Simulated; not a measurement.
# In4Au2Ca2, HSE06: a self-consistent calculation at fixed positions

Program: an electronic-structure code (development build), plane waves with its own PAW datasets. The cell is a crystal's, with a point defect. It was generated, and needn't be a real material.

## Input

Lengths are in Å, energies in eV and positions fractional. Keys for the starting density, mixing and convergence are left out.

```yaml
crystal:
  lattice:
    - [4.522757, 0.034894, -0.079617]
    - [2.220288, -5.354355, -0.086233]
    - [0.132539, -0.065627, -7.3972]
  atoms:
    - { symbol: In, position: [0.317207, 0.293688, 0.948433] }
    - { symbol: Au, position: [0.644966, 0.703695, 0.448786] }
    - { symbol: In, position: [0.623058, 0.736638, 0.052993] }
    - { symbol: In, position: [0.349294, 0.298705, 0.546717] }
    - { symbol: Au, position: [0.719039, 0.391143, 0.741589] }
    - { symbol: In, position: [0.210093, 0.544683, 0.264079] }
    - { symbol: Ca, position: [0.035482, 0.871362, 0.758084] }
    - { symbol: Ca, position: [0.912618, 0.161891, 0.24572] }
kpoints:
  mp_grid: { grid: [3, 2, 2], shift: [0, 0, 0] }
magnetization:
  spin_polarized: false
scf:
  occupations: { method: fermi_dirac, width: 0.0126 }
hamiltonian:
  pseudopotentials: { kind: paw }
  xc: hse06
basis:
  ecutwfc: 420
```

## Result

The hybrid ran on the mesh above. Its free energy and density were then corrected to a 4×4×3 mesh, by adding the change that a PBE run showed between the two meshes.

- Free energy: -52348.7649 eV per cell, -6543.5956 eV per atom (its zero depends on the PAW datasets)
- Valence electrons: 110
- k-points at the start of the run: 8
- Spin: not polarised

Electrons near each atom are the smooth valence density's integral over a sphere (radii in Å: In 1.40, Au 1.40, Ca 1.40). The spheres may overlap, only waves up to 11 Å⁻¹ are summed, and the values aren't ionic charges.

| Atom | Electrons |
|---|---|
| In 1 | 11.66 |
| Au 2 | 17.90 |
| In 3 | 11.54 |
| In 4 | 11.75 |
| Au 5 | 18.11 |
| In 6 | 11.84 |
| Ca 7 | 8.42 |
| Ca 8 | 8.45 |

Long-wave Fourier components of the smooth valence density, as the integral over the cell of the density times exp(-iG·r), in electrons:

| h k l | d, Å | Re | Im |
|---|---|---|---|
| 0 0 1 | 7.393 | -6.91 | 3.53 |
| 0 1 0 | 5.371 | -24.8 | -2.58 |
| 0 1 1 | 4.383 | 19.7 | -5.13 |
| 0 1 -1 | 4.309 | -8.82 | -2.98 |
| 1 0 0 | 4.190 | -13.1 | 9.08 |
| 1 1 0 | 4.143 | -4.02 | -4.65 |
| 0 0 2 | 3.696 | -2.90 | 3.63 |
| 1 0 1 | 3.687 | -3.22 | -7.13 |
| 1 1 1 | 3.677 | 2.16 | 13.1 |
| 1 0 -1 | 3.605 | 10.9 | -3.12 |
| 1 1 -1 | 3.554 | -0.70 | -7.94 |
| 0 1 2 | 3.071 | -0.76 | 7.61 |
| 0 1 -2 | 3.020 | 6.28 | 10.9 |
| 1 -1 0 | 2.829 | 23.5 | 2.56 |

This state isn't known to be the ground state.
